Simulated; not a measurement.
# F2Se2Re2, BLYP with spin-orbit coupling: a self-consistent calculation at fixed positions

Program: an electronic-structure code (development build), plane waves with its own PAW datasets. The cell is a known structure type with other elements put in, at an estimated volume. It was generated, and needn't be a real material.

## Input

Lengths are in Å, energies in eV and positions fractional. Keys for the starting density, mixing and convergence are left out.

```yaml
crystal:
  lattice:
    - [3.686961, 0.0, 0.0]
    - [0.0, 3.686961, 0.0]
    - [0.0, 0.0, 6.416921]
  atoms:
    - { symbol: F, position: [0.75, 0.25, 0.0] }
    - { symbol: F, position: [0.25, 0.75, 0.0] }
    - { symbol: Se, position: [0.25, 0.25, 0.648] }
    - { symbol: Se, position: [0.75, 0.75, 0.352] }
    - { symbol: Re, position: [0.25, 0.25, 0.2316], spin: 2, spin_axis: [0.0, 0.0, 1.0] }
    - { symbol: Re, position: [0.75, 0.75, 0.7684], spin: -2, spin_axis: [0.0, 0.0, 1.0] }
kpoints:
  mp_grid: { grid: [5, 5, 3], shift: [0.5, 0.5, 0.0] }
magnetization:
  noncollinear: true
  spin_orbit: true
scf:
  occupations: { method: fermi_dirac }
hamiltonian:
  pseudopotentials: { kind: paw_fr }
  xc: blyp
basis:
  ecutwfc: 420
```

## Result

- Free energy: -34415.8662 eV per cell, -5735.9777 eV per atom (its zero depends on the PAW datasets)
- Energy extrapolated to zero smearing: -34415.7600 eV per cell
- Valence electrons: 76
- k-points at the start of the run: 13
- Spin: spinor wavefunctions
- Total spin moment of the cell: about (0.0, 0.0, 0.0) μB

Electrons near each atom are the smooth valence density's integral over a sphere (radii in Å: F 0.96, Se 1.40, Re 1.40). The spheres may overlap, only waves up to 11 Å⁻¹ are summed, and the values aren't ionic charges. The spin moments are the program's own, under a smooth weight round each atom that overlaps its neighbours', so an atom can show some of a neighbour's spin and they needn't add up to the total.

| Atom | Electrons | Spin moment (x, y, z), μB |
|---|---|---|
| F 1 | 6.70 | 0.00, 0.00, 0.00 |
| F 2 | 6.70 | 0.00, 0.00, 0.00 |
| Se 3 | 15.17 | 0.00, 0.00, -0.01 |
| Se 4 | 15.17 | 0.00, 0.00, 0.01 |
| Re 5 | 13.33 | 0.00, 0.00, 0.75 |
| Re 6 | 13.33 | 0.00, 0.00, -0.75 |

Long-wave Fourier components of the smooth valence density, as its integral over the cell times exp(-iG·r), in electrons:

| h k l | d, Å | Re | Im |
|---|---|---|---|
| 0 0 1 | 6.417 | -1.26 | 0.00 |
| 0 0 2 | 3.208 | -12.5 | 0.00 |
| 0 1 1 | 3.197 | 0.72 | 0.00 |
| 0 1 -1 | 3.197 | -0.72 | 0.00 |
| 1 0 1 | 3.197 | 0.72 | 0.00 |
| 1 0 -1 | 3.197 | -0.72 | 0.00 |
| 1 1 0 | 2.607 | -23.6 | 0.00 |
| 1 -1 0 | 2.607 | 23.6 | 0.00 |
| 0 1 2 | 2.420 | -20.6 | 0.00 |
| 0 1 -2 | 2.420 | 20.6 | 0.00 |
| 1 0 2 | 2.420 | -20.6 | 0.00 |
| 1 0 -2 | 2.420 | 20.6 | 0.00 |
| 1 1 1 | 2.415 | 19.2 | 0.00 |
| 1 1 -1 | 2.415 | 19.2 | 0.00 |

This state isn't known to be the ground state.
